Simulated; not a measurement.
# Si2I4, PBEsol: a self-consistent calculation at fixed positions

Program: an electronic-structure code (development build), plane waves with its own PAW datasets. The system is an isolated atom, molecule or cluster in a periodic box.

## Input

Lengths are in Å, energies in eV and positions fractional. Keys for the starting density, mixing and convergence are left out.

```yaml
crystal:
  lattice:
    - [10.465606, 0.0, 0.0]
    - [0.0, 15.467184, 0.0]
    - [0.0, 0.0, 15.360046]
  atoms:
    - { symbol: Si, position: [0.511272383, 0.547286864, 0.541996372] }
    - { symbol: Si, position: [0.490951291, 0.45222071, 0.458025724] }
    - { symbol: I, position: [0.55551895, 0.510065143, 0.697151724] }
    - { symbol: I, position: [0.48395158, 0.699249475, 0.495160678] }
    - { symbol: I, position: [0.517543994, 0.300750525, 0.505114069] }
    - { symbol: I, position: [0.44448105, 0.48661363, 0.302848276] }
kpoints:
  mp_grid: { grid: [1, 1, 1], shift: [0.0, 0.0, 0.0] }
magnetization:
  spin_polarized: false
scf:
  occupations: { method: gaussian, width: 0.0144 }
  lower_state_search: "off"
hamiltonian:
  pseudopotentials: { kind: paw }
  xc: pbesol
basis:
  ecutwfc: 420
```

## Result

- Free energy: -30970.6558 eV per cell, -5161.7760 eV per atom (its zero depends on the PAW datasets)
- Energy extrapolated to zero smearing: -30970.6558 eV per cell
- Valence electrons: 76
- k-points at the start of the run: 1
- Spin: not polarised

Electrons near each atom are the smooth valence density's integral over a sphere (radii in Å: Si 1.40, I 1.40). The spheres may overlap, only waves up to 11 Å⁻¹ are summed, and the values aren't ionic charges.

| Atom | Electrons |
|---|---|
| Si 1 | 3.57 |
| Si 2 | 3.58 |
| I 3 | 15.07 |
| I 4 | 15.08 |
| I 5 | 15.08 |
| I 6 | 15.08 |

Long-wave Fourier components of the smooth valence density, as its integral over the cell times exp(-iG·r), in electrons:

| h k l | d, Å | Re | Im |
|---|---|---|---|
| 0 1 0 | 15.467 | -50.8 | -0.36 |
| 0 0 1 | 15.360 | -51.4 | 0.03 |
| 0 1 1 | 10.899 | 25.6 | 0.09 |
| 0 1 -1 | 10.899 | 29.3 | 0.16 |
| 1 0 0 | 10.466 | -69.5 | 0.20 |
| 1 1 0 | 8.668 | 48.1 | 0.20 |
| 1 -1 0 | 8.668 | 43.7 | -0.41 |
| 1 0 1 | 8.649 | 37.2 | -0.22 |
| 1 0 -1 | 8.649 | 57.9 | -0.17 |
| 0 2 0 | 7.734 | 11.1 | 0.65 |
| 0 0 2 | 7.680 | 12.1 | -0.05 |
| 1 1 1 | 7.549 | -16.1 | 0.13 |
| 1 1 -1 | 7.549 | -39.4 | -0.14 |
| 1 -1 1 | 7.549 | -13.9 | 0.11 |

This state isn't known to be the ground state.
